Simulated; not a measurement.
# Ca2Ir2O6, PBE0: a self-consistent calculation at fixed positions

Program: an electronic-structure code (development build), plane waves with its own PAW datasets. The cell is strained, with displaced atoms. It was generated, and needn't be a real material.

## Input

Lengths are in Å, energies in eV and positions fractional. Keys for the starting density, mixing and convergence are left out.

```yaml
crystal:
  lattice:
    - [3.118556, -0.013343, -0.03048]
    - [1.580203, -4.864408, -0.043741]
    - [0.070731, -0.042175, -7.063211]
  atoms:
    - { symbol: Ca, position: [0.708382, 0.524386, 0.760223] }
    - { symbol: Ca, position: [0.27218, 0.501446, 0.268635] }
    - { symbol: Ir, position: [0.036303, 0.998454, 0.002591] }
    - { symbol: Ir, position: [0.991511, 0.974017, 0.514165] }
    - { symbol: O, position: [0.058416, 0.847601, 0.76694] }
    - { symbol: O, position: [0.947299, 0.14434, 0.234319] }
    - { symbol: O, position: [0.359683, 0.241717, 0.552475] }
    - { symbol: O, position: [0.637779, 0.721986, 0.048892] }
    - { symbol: O, position: [0.620729, 0.744962, 0.451725] }
    - { symbol: O, position: [0.354908, 0.267065, 0.931168] }
kpoints:
  mp_grid: { grid: [4, 2, 2], shift: [0, 0, 0] }
magnetization:
  spin_polarized: false
scf:
  occupations: { method: fermi_dirac, width: 0.0147 }
hamiltonian:
  pseudopotentials: { kind: paw }
  xc: pbe0
basis:
  ecutwfc: 420
```

## Result

The hybrid ran on the mesh above. Its free energy and density were then corrected to a 6×4×3 mesh, by adding the change that a PBE run showed between the two meshes.

- Free energy: -30908.0082 eV per cell, -3090.8008 eV per atom (its zero depends on the PAW datasets)
- Valence electrons: 90
- k-points at the start of the run: 12
- Spin: not polarised

Electrons near each atom are the smooth valence density's integral over a sphere (radii in Å: Ca 1.40, Ir 1.40, O 0.95). The spheres may overlap, only waves up to 11 Å⁻¹ are summed, and the values aren't ionic charges.

| Atom | Electrons |
|---|---|
| Ca 1 | 8.81 |
| Ca 2 | 8.69 |
| Ir 3 | 16.90 |
| Ir 4 | 16.65 |
| O 5 | 5.95 |
| O 6 | 5.87 |
| O 7 | 5.76 |
| O 8 | 5.76 |
| O 9 | 5.85 |
| O 10 | 5.74 |

Long-wave Fourier components of the smooth valence density, as its integral over the cell times exp(-iG·r), in electrons:

| h k l | d, Å | Re | Im |
|---|---|---|---|
| 0 0 1 | 7.062 | 0.51 | 1.94 |
| 0 1 0 | 4.857 | 16.4 | 3.61 |
| 0 1 1 | 4.024 | -2.71 | -0.74 |
| 0 1 -1 | 3.980 | 2.05 | -2.46 |
| 0 0 2 | 3.531 | 15.2 | 0.74 |
| 1 1 0 | 2.976 | 15.2 | -1.00 |
| 1 0 0 | 2.962 | 13.5 | -2.48 |
| 0 1 2 | 2.872 | 22.4 | -2.56 |
| 0 1 -2 | 2.840 | 23.4 | 5.44 |
| 1 1 1 | 2.765 | 2.75 | -4.99 |
| 1 0 1 | 2.746 | -1.93 | -1.47 |
| 1 1 -1 | 2.721 | -0.23 | -4.23 |
| 1 0 -1 | 2.716 | 4.08 | -1.00 |
| 0 2 0 | 2.429 | 6.72 | -0.12 |

This state isn't known to be the ground state.
